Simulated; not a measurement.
# F3RbEu, PBE: a self-consistent calculation at fixed positions

Program: an electronic-structure code (development build), plane waves with its own PAW datasets. The cell is a known structure type with other elements put in, then strained and with its atoms displaced. It was generated, and needn't be a real material.

## Input

Lengths are in Å, energies in eV and positions fractional. Keys for the starting density, mixing and convergence are left out.

```yaml
crystal:
  lattice:
    - [4.441998, -0.082331, -0.00847]
    - [-0.082331, 4.469783, 0.001984]
    - [-0.00847, 0.001984, 4.498842]
  atoms:
    - { symbol: F, position: [0.987028, 0.51364, 0.498612] }
    - { symbol: F, position: [0.494928, 0.013431, 0.529822] }
    - { symbol: F, position: [0.486645, 0.51862, 0.999642] }
    - { symbol: Rb, position: [0.999027, 0.99975, 0.981362] }
    - { symbol: Eu, position: [0.489053, 0.495304, 0.523097] }
kpoints:
  mp_grid: { grid: [4, 4, 4], shift: [0.5, 0.0, 0.0] }
magnetization:
  spin_polarized: false
scf:
  occupations: { method: methfessel_paxton, width: 0.0443 }
  lower_state_search: "off"
hamiltonian:
  pseudopotentials: { kind: paw }
  xc: pbe
basis:
  ecutwfc: 420
```

## Result

- Free energy: -14458.9211 eV per cell, -2891.7842 eV per atom (its zero depends on the PAW datasets)
- Energy extrapolated to zero smearing: -14458.9211 eV per cell
- Valence electrons: 47
- k-points at the start of the run: 32
- Spin: not polarised

Electrons near each atom are the smooth valence density's integral over a sphere (radii in Å: F 0.96, Rb 1.40, Eu 1.40). The spheres may overlap, only waves up to 11 Å⁻¹ are summed, and the values aren't ionic charges.

| Atom | Electrons |
|---|---|
| F 1 | 6.75 |
| F 2 | 6.75 |
| F 3 | 6.74 |
| Rb 4 | 7.47 |
| Eu 5 | 15.13 |

Long-wave Fourier components of the smooth valence density, as its integral over the cell times exp(-iG·r), in electrons:

| h k l | d, Å | Re | Im |
|---|---|---|---|
| 0 0 1 | 4.499 | -12.9 | 3.70 |
| 0 1 0 | 4.468 | -13.0 | 0.39 |
| 1 0 0 | 4.440 | -13.0 | -1.05 |
| 1 -1 0 | 3.209 | 9.14 | -0.05 |
| 0 1 1 | 3.171 | 9.16 | 1.09 |
| 0 1 -1 | 3.169 | 8.87 | 0.82 |
| 1 0 -1 | 3.166 | 8.65 | 2.04 |
| 1 0 1 | 3.154 | 8.87 | -2.11 |
| 1 1 0 | 3.092 | 8.72 | 1.16 |
| 1 -1 -1 | 2.616 | 9.79 | 1.38 |
| 1 -1 1 | 2.608 | 9.86 | 2.85 |
| 1 1 -1 | 2.551 | 10.0 | -1.94 |
| 1 1 1 | 2.546 | 9.70 | -0.53 |
| 0 0 2 | 2.249 | 22.6 | -3.02 |

This state isn't known to be the ground state.
